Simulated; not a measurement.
# LiTiO2, r2SCAN0: a self-consistent calculation at fixed positions

Program: an electronic-structure code (development build), plane waves with its own PAW datasets. The cell is a known structure type with other elements put in, at an estimated volume. It was generated, and needn't be a real material.

## Input

Lengths are in Å, energies in eV and positions fractional. Keys for the starting density, mixing and convergence are left out.

```yaml
crystal:
  lattice:
    - [1.472841, 2.551033, 0.0]
    - [-1.472841, 2.551033, 0.0]
    - [0.0, -1.700689, 4.90131]
  atoms:
    - { symbol: Li, position: [0.0, 0.0, 0.0] }
    - { symbol: Ti, position: [0.5, 0.5, 0.5], spin: 1.0 }
    - { symbol: O, position: [0.2397, 0.2397, 0.7191] }
    - { symbol: O, position: [0.7603, 0.7603, 0.2809] }
kpoints:
  mp_grid: { grid: [7, 7, 4], shift: [0, 0, 0] }
magnetization:
  spin_polarized: true
scf:
  occupations: { method: gaussian, width: 0.1187 }
hamiltonian:
  pseudopotentials: { kind: paw }
  xc: r2scan0
basis:
  ecutwfc: 500
```

## Result

- Free energy: -3850.7699 eV per cell, -962.6925 eV per atom (its zero depends on the PAW datasets)
- Energy extrapolated to zero smearing: -3850.7699 eV per cell
- Valence electrons: 27
- k-points at the start of the run: 60
- Spin: collinear
- Total spin moment of the cell: about 1.0 μB

Electrons near each atom are the smooth valence density's integral over a sphere (radii in Å: Li 1.40, Ti 1.40, O 0.95). The spheres may overlap, only waves up to 11 Å⁻¹ are summed, and the values aren't ionic charges. The spin moments are the program's own, from other spheres that don't overlap.

| Atom | Electrons | Spin moment, μB |
|---|---|---|
| Li 1 | 3.11 | 0.00 |
| Ti 2 | 11.82 | 0.68 |
| O 3 | 5.86 | 0.03 |
| O 4 | 5.86 | 0.03 |

Long-wave Fourier components of the smooth valence density, as the integral over the cell of the density times exp(-iG·r), in electrons:

| h k l | d, Å | Re | Im |
|---|---|---|---|
| 0 0 1 | 4.901 | -9.31 | 0.00 |
| 0 1 0 | 2.514 | -4.02 | 0.00 |
| 1 0 0 | 2.514 | -4.02 | 0.00 |
| 1 1 -1 | 2.514 | -3.93 | 0.00 |
| 0 0 2 | 2.451 | 0.58 | 0.00 |
| 0 1 -1 | 2.410 | 0.06 | 0.00 |
| 1 0 -1 | 2.410 | 0.06 | 0.00 |
| 1 1 0 | 2.410 | -0.09 | 0.00 |
| 0 1 1 | 2.096 | 13.0 | 0.00 |
| 1 0 1 | 2.096 | 13.0 | 0.00 |
| 1 1 -2 | 2.096 | 13.0 | 0.00 |
| 0 1 -2 | 1.927 | -1.37 | 0.00 |
| 1 0 -2 | 1.927 | -1.37 | 0.00 |
| 1 1 1 | 1.927 | -1.15 | 0.00 |

This state isn't known to be the ground state. A hybrid can settle in a wrong state on a partly filled d or f shell, so these values are doubtful.
